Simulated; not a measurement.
# NaIn3, PBE: a self-consistent calculation at fixed positions

Program: an electronic-structure code (development build), plane waves with its own PAW datasets. The cell is a known structure type with other elements put in, then strained and with its atoms displaced. It was generated, and needn't be a real material.

## Input

Lengths are in Å, energies in eV and positions fractional. Keys for the starting density, mixing and convergence are left out.

```yaml
crystal:
  lattice:
    - [4.561058, -0.058946, -0.009206]
    - [-0.058946, 4.511825, 0.009244]
    - [-0.009206, 0.009244, 4.504227]
  atoms:
    - { symbol: Na, position: [0.001548, 0.999389, 0.003434] }
    - { symbol: In, position: [0.008668, 0.496646, 0.505718] }
    - { symbol: In, position: [0.497514, 0.006493, 0.495191] }
    - { symbol: In, position: [0.497816, 0.507937, 0.004234] }
kpoints:
  mp_grid: { grid: [4, 4, 4], shift: [0.0, 0.0, 0.5] }
magnetization:
  spin_polarized: false
scf:
  occupations: { method: cold, width: 0.0164 }
  lower_state_search: "off"
hamiltonian:
  pseudopotentials: { kind: paw }
  xc: pbe
basis:
  ecutwfc: 420
```

## Result

- Free energy: -18280.0486 eV per cell, -4570.0121 eV per atom (its zero depends on the PAW datasets)
- Energy extrapolated to zero smearing: -18280.0485 eV per cell
- Valence electrons: 48
- k-points at the start of the run: 32
- Spin: not polarised

Electrons near each atom are the smooth valence density's integral over a sphere (radii in Å: Na 1.40, In 1.40). The spheres may overlap, only waves up to 11 Å⁻¹ are summed, and the values aren't ionic charges.

| Atom | Electrons |
|---|---|
| Na 1 | 8.39 |
| In 2 | 11.46 |
| In 3 | 11.46 |
| In 4 | 11.47 |

Long-wave Fourier components of the smooth valence density, as its integral over the cell times exp(-iG·r), in electrons:

| h k l | d, Å | Re | Im |
|---|---|---|---|
| 1 0 0 | 4.560 | -2.35 | -0.91 |
| 0 1 0 | 4.511 | -2.31 | -0.09 |
| 0 0 1 | 4.504 | -2.31 | -0.37 |
| 1 -1 0 | 3.249 | -1.20 | 0.57 |
| 1 0 -1 | 3.211 | -1.19 | -0.21 |
| 1 0 1 | 3.198 | -1.16 | 0.97 |
| 0 1 1 | 3.194 | -1.16 | 0.45 |
| 0 1 -1 | 3.181 | -1.15 | 1.37 |
| 1 1 0 | 3.166 | -1.12 | 0.14 |
| 1 -1 -1 | 2.642 | 26.2 | 0.56 |
| 1 -1 1 | 2.628 | 26.1 | -0.14 |
| 1 1 1 | 2.590 | 25.7 | -1.00 |
| 1 1 -1 | 2.590 | 25.8 | -0.31 |
| 2 0 0 | 2.280 | 22.6 | -0.39 |

This state isn't known to be the ground state.
